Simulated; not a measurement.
# P2Tl2O8, a composed functional: a self-consistent calculation at fixed positions

Program: an electronic-structure code (development build), plane waves with its own PAW datasets. The cell is strained, with displaced atoms. It was generated, and needn't be a real material.

## Input

Lengths are in Å, energies in eV and positions fractional. Keys for the starting density, mixing and convergence are left out.

```yaml
crystal:
  lattice:
    - [2.78942, 3.973074, 0.085201]
    - [2.8548, -4.017109, 0.015722]
    - [-0.132276, -0.061335, -6.7039]
  atoms:
    - { symbol: P, position: [0.365474, 0.649152, 0.753471] }
    - { symbol: P, position: [0.631231, 0.359686, 0.245432] }
    - { symbol: Tl, position: [0.997863, 0.996927, 0.998781] }
    - { symbol: Tl, position: [0.997885, 0.998305, 0.50769] }
    - { symbol: O, position: [0.700551, 0.769079, 0.754634] }
    - { symbol: O, position: [0.300711, 0.235279, 0.242638] }
    - { symbol: O, position: [0.769473, 0.709475, 0.253095] }
    - { symbol: O, position: [0.232222, 0.290529, 0.750114] }
    - { symbol: O, position: [0.237912, 0.748718, 0.934467] }
    - { symbol: O, position: [0.756883, 0.253945, 0.427939] }
    - { symbol: O, position: [0.748411, 0.243756, 0.069868] }
    - { symbol: O, position: [0.250949, 0.759309, 0.571342] }
kpoints:
  mp_grid: { grid: [4, 4, 3], shift: [0.0, 0.0, 0.0] }
magnetization:
  spin_polarized: false
scf:
  occupations: { method: fermi_dirac }
  lower_state_search: "off"
hamiltonian:
  pseudopotentials: { kind: paw }
  xc: { exchange: r2scan, correlation: pbesol }
basis:
  ecutwfc: 500
```

## Result

- Free energy: -29028.3394 eV per cell, -2419.0283 eV per atom (its zero depends on the PAW datasets)
- Energy extrapolated to zero smearing: -29028.3394 eV per cell
- Valence electrons: 84
- k-points at the start of the run: 26
- Spin: not polarised

Electrons near each atom are the smooth valence density's integral over a sphere (radii in Å: P 1.39, Tl 1.40, O 0.95). The spheres may overlap, only waves up to 11 Å⁻¹ are summed, and the values aren't ionic charges.

| Atom | Electrons |
|---|---|
| P 1 | 9.38 |
| P 2 | 9.66 |
| Tl 3 | 11.45 |
| Tl 4 | 11.42 |
| O 5 | 5.98 |
| O 6 | 5.98 |
| O 7 | 5.87 |
| O 8 | 5.85 |
| O 9 | 6.00 |
| O 10 | 6.00 |
| O 11 | 6.01 |
| O 12 | 6.03 |

Long-wave Fourier components of the smooth valence density, as its integral over the cell times exp(-iG·r), in electrons:

| h k l | d, Å | Re | Im |
|---|---|---|---|
| 0 0 1 | 6.700 | 0.65 | 0.41 |
| 0 1 0 | 4.644 | 14.2 | 0.30 |
| 1 0 0 | 4.572 | 13.5 | 0.25 |
| 1 -1 0 | 3.994 | 14.5 | -0.41 |
| 0 1 -1 | 3.854 | 12.5 | -0.87 |
| 1 0 -1 | 3.851 | -12.5 | -0.78 |
| 0 1 1 | 3.781 | -12.3 | 0.72 |
| 1 0 1 | 3.706 | 12.1 | 0.35 |
| 1 -1 -1 | 3.459 | 11.0 | -0.53 |
| 1 -1 1 | 3.404 | -10.5 | 0.32 |
| 0 0 2 | 3.350 | 4.63 | -0.76 |
| 1 1 0 | 2.820 | 15.5 | 0.53 |
| 1 0 -2 | 2.757 | 17.1 | -0.04 |
| 0 1 -2 | 2.744 | 16.0 | 1.32 |

This state isn't known to be the ground state.
